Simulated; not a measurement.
# S4Mo2, PBEsol: a self-consistent calculation at fixed positions

Program: an electronic-structure code (development build), plane waves with its own PAW datasets. The cell is a known structure type with other elements put in, then strained and with its atoms displaced. It was generated, and needn't be a real material.

## Input

Lengths are in Å, energies in eV and positions fractional. Keys for the starting density, mixing and convergence are left out.

```yaml
crystal:
  lattice:
    - [1.543286, 2.668759, 3.0e-05]
    - [-1.544797, 2.669631, -0.001816]
    - [0.007244, -0.004046, 12.097307]
  atoms:
    - { symbol: S, position: [0.337118, 0.316598, 0.642095] }
    - { symbol: S, position: [0.707127, 0.640351, 0.13067] }
    - { symbol: S, position: [0.331478, 0.376644, 0.854762] }
    - { symbol: S, position: [0.695341, 0.672844, 0.367605] }
    - { symbol: Mo, position: [0.296736, 0.381751, 0.235114] }
    - { symbol: Mo, position: [0.708726, 0.621107, 0.737592] }
kpoints:
  mp_grid: { grid: [7, 7, 2], shift: [0.5, 0.5, 0.5] }
magnetization:
  spin_polarized: false
scf:
  occupations: { method: fermi_dirac }
  lower_state_search: "off"
hamiltonian:
  pseudopotentials: { kind: paw }
  xc: pbesol
basis:
  ecutwfc: 420
```

## Result

- Free energy: -13335.3652 eV per cell, -2222.5609 eV per atom (its zero depends on the PAW datasets)
- Energy extrapolated to zero smearing: -13335.3539 eV per cell
- Valence electrons: 52
- k-points at the start of the run: 49
- Spin: not polarised

Electrons near each atom are the smooth valence density's integral over a sphere (radii in Å: S 1.32, Mo 1.40). The spheres may overlap, only waves up to 11 Å⁻¹ are summed, and the values aren't ionic charges.

| Atom | Electrons |
|---|---|
| S 1 | 6.32 |
| S 2 | 6.12 |
| S 3 | 5.80 |
| S 4 | 5.49 |
| Mo 5 | 13.66 |
| Mo 6 | 14.11 |

Long-wave Fourier components of the smooth valence density, as its integral over the cell times exp(-iG·r), in electrons:

| h k l | d, Å | Re | Im |
|---|---|---|---|
| 0 0 1 | 12.097 | 0.17 | 0.58 |
| 0 0 2 | 6.049 | -26.4 | -4.12 |
| 0 0 3 | 4.032 | -0.45 | -1.58 |
| 0 0 4 | 3.024 | 4.95 | 4.95 |
| 0 1 0 | 2.674 | -14.7 | 0.16 |
| 1 0 0 | 2.672 | -7.18 | 0.46 |
| 1 1 0 | 2.669 | -10.7 | 0.66 |
| 0 1 -1 | 2.611 | 3.31 | -0.47 |
| 0 1 1 | 2.610 | -4.69 | -0.69 |
| 1 0 1 | 2.610 | -7.05 | -1.54 |
| 1 0 -1 | 2.609 | 7.24 | -0.46 |
| 1 1 -1 | 2.607 | -6.11 | 0.81 |
| 1 1 1 | 2.606 | 7.08 | 1.20 |
| 0 1 -2 | 2.447 | 10.0 | -1.09 |

This state isn't known to be the ground state.
